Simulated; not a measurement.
# Sn2Zr6, PBE with spin-orbit coupling: a self-consistent calculation at fixed positions

Program: an electronic-structure code (development build), plane waves with its own PAW datasets. The cell matches entry 1528001 of the Crystallography Open Database, at 0.999 times its volume per atom.

## Input

Lengths are in Å, energies in eV and positions fractional. Keys for the starting density, mixing and convergence are left out.

```yaml
crystal:
  lattice:
    - [5.628761, 0.0, 0.0]
    - [0.0, 5.628761, 0.0]
    - [0.0, 0.0, 5.628761]
  atoms:
    - { symbol: Sn, position: [0.0, 0.0, 0.0] }
    - { symbol: Sn, position: [0.5, 0.5, 0.5] }
    - { symbol: Zr, position: [0.25, 0.0, 0.5] }
    - { symbol: Zr, position: [0.5, 0.75, 0.0] }
    - { symbol: Zr, position: [0.75, 0.0, 0.5] }
    - { symbol: Zr, position: [0.5, 0.25, 0.0] }
    - { symbol: Zr, position: [0.0, 0.5, 0.75] }
    - { symbol: Zr, position: [0.0, 0.5, 0.25] }
kpoints:
  mp_grid: { grid: [3, 3, 3], shift: [0.0, 0.0, 0.0] }
magnetization:
  noncollinear: true
  spin_orbit: true
scf:
  occupations: { method: fermi_dirac }
hamiltonian:
  pseudopotentials: { kind: paw_fr }
  xc: pbe
basis:
  ecutwfc: 420
```

## Result

- Free energy: -37163.8091 eV per cell, -4645.4761 eV per atom (its zero depends on the PAW datasets)
- Energy extrapolated to zero smearing: -37163.6083 eV per cell
- Valence electrons: 100
- k-points at the start of the run: 4
- Spin: spinor wavefunctions, with every site's spin moment under 0.01 μB

Electrons near each atom are the smooth valence density's integral over a sphere (radii in Å: Sn 1.40, Zr 1.40). The spheres may overlap, only waves up to 11 Å⁻¹ are summed, and the values aren't ionic charges.

| Atom | Electrons |
|---|---|
| Sn 1 | 12.43 |
| Sn 2 | 12.43 |
| Zr 3 | 10.11 |
| Zr 4 | 10.11 |
| Zr 5 | 10.11 |
| Zr 6 | 10.11 |
| Zr 7 | 10.11 |
| Zr 8 | 10.11 |

Long-wave Fourier components of the smooth valence density, as its integral over the cell times exp(-iG·r), in electrons:

| h k l | d, Å | Re | Im |
|---|---|---|---|
| 0 1 1 | 3.980 | 4.41 | 0.00 |
| 0 1 -1 | 3.980 | 4.41 | 0.00 |
| 1 0 1 | 3.980 | 4.41 | 0.00 |
| 1 0 -1 | 3.980 | 4.41 | 0.00 |
| 1 1 0 | 3.980 | 4.41 | 0.00 |
| 1 -1 0 | 3.980 | 4.41 | 0.00 |
| 0 0 2 | 2.814 | 26.7 | 0.00 |
| 0 2 0 | 2.814 | 26.7 | 0.00 |
| 2 0 0 | 2.814 | 26.7 | 0.00 |
| 0 1 2 | 2.517 | 18.6 | 0.00 |
| 0 1 -2 | 2.517 | 18.6 | 0.00 |
| 0 2 1 | 2.517 | -18.6 | 0.00 |
| 0 2 -1 | 2.517 | -18.6 | 0.00 |
| 1 0 2 | 2.517 | -18.6 | 0.00 |

This state isn't known to be the ground state.
